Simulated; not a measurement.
# Ru5Eu, LDA: a self-consistent calculation at fixed positions

Program: an electronic-structure code (development build), plane waves with its own PAW datasets. The cell is a known structure type with other elements put in, at an estimated volume. It was generated, and needn't be a real material.

## Input

Lengths are in Å, energies in eV and positions fractional. Keys for the starting density, mixing and convergence are left out.

```yaml
crystal:
  lattice:
    - [2.60248547, 4.50763156, 0.0]
    - [-2.60248547, 4.50763156, 0.0]
    - [0.0, 0.0, 4.15868678]
  atoms:
    - { symbol: Ru, position: [0.3333, 0.3334, 0.0] }
    - { symbol: Ru, position: [0.6666, 0.6667, 0.0] }
    - { symbol: Eu, position: [0.0, 0.0, 0.0] }
    - { symbol: Ru, position: [0.5, 0.5, 0.5] }
    - { symbol: Ru, position: [0.5, 0.0, 0.5] }
    - { symbol: Ru, position: [0.0, 0.5, 0.5] }
kpoints:
  mp_grid: { grid: [4, 4, 4], shift: [0.0, 0.0, 0.5] }
magnetization:
  spin_polarized: false
scf:
  occupations: { method: fermi_dirac }
  lower_state_search: "off"
hamiltonian:
  pseudopotentials: { kind: paw }
  xc: lda
basis:
  ecutwfc: 420
```

## Result

- Free energy: -37349.8885 eV per cell, -6224.9814 eV per atom (its zero depends on the PAW datasets)
- Energy extrapolated to zero smearing: -37349.4227 eV per cell
- Valence electrons: 97
- k-points at the start of the run: 14
- Spin: not polarised

Electrons near each atom are the smooth valence density's integral over a sphere (radii in Å: Ru 1.40, Eu 1.40). The spheres may overlap, only waves up to 11 Å⁻¹ are summed, and the values aren't ionic charges.

| Atom | Electrons |
|---|---|
| Ru 1 | 15.43 |
| Ru 2 | 15.43 |
| Eu 3 | 14.85 |
| Ru 4 | 15.47 |
| Ru 5 | 15.47 |
| Ru 6 | 15.47 |

Long-wave Fourier components of the smooth valence density, as its integral over the cell times exp(-iG·r), in electrons:

| h k l | d, Å | Re | Im |
|---|---|---|---|
| 0 1 0 | 4.508 | -12.4 | 0.00 |
| 1 0 0 | 4.508 | -12.4 | 0.00 |
| 1 1 0 | 4.508 | -12.4 | 0.00 |
| 0 0 1 | 4.159 | 0.12 | 0.00 |
| 0 1 1 | 3.057 | 9.73 | 0.00 |
| 0 1 -1 | 3.057 | 9.73 | 0.00 |
| 1 0 1 | 3.057 | 9.73 | 0.00 |
| 1 0 -1 | 3.057 | 9.73 | 0.00 |
| 1 1 1 | 3.057 | 9.73 | 0.00 |
| 1 1 -1 | 3.057 | 9.73 | 0.00 |
| 1 -1 0 | 2.603 | 16.5 | 0.01 |
| 1 2 0 | 2.603 | 16.5 | -0.01 |
| 2 1 0 | 2.603 | 16.5 | 0.01 |
| 0 2 0 | 2.254 | 20.7 | 0.00 |

This state isn't known to be the ground state.
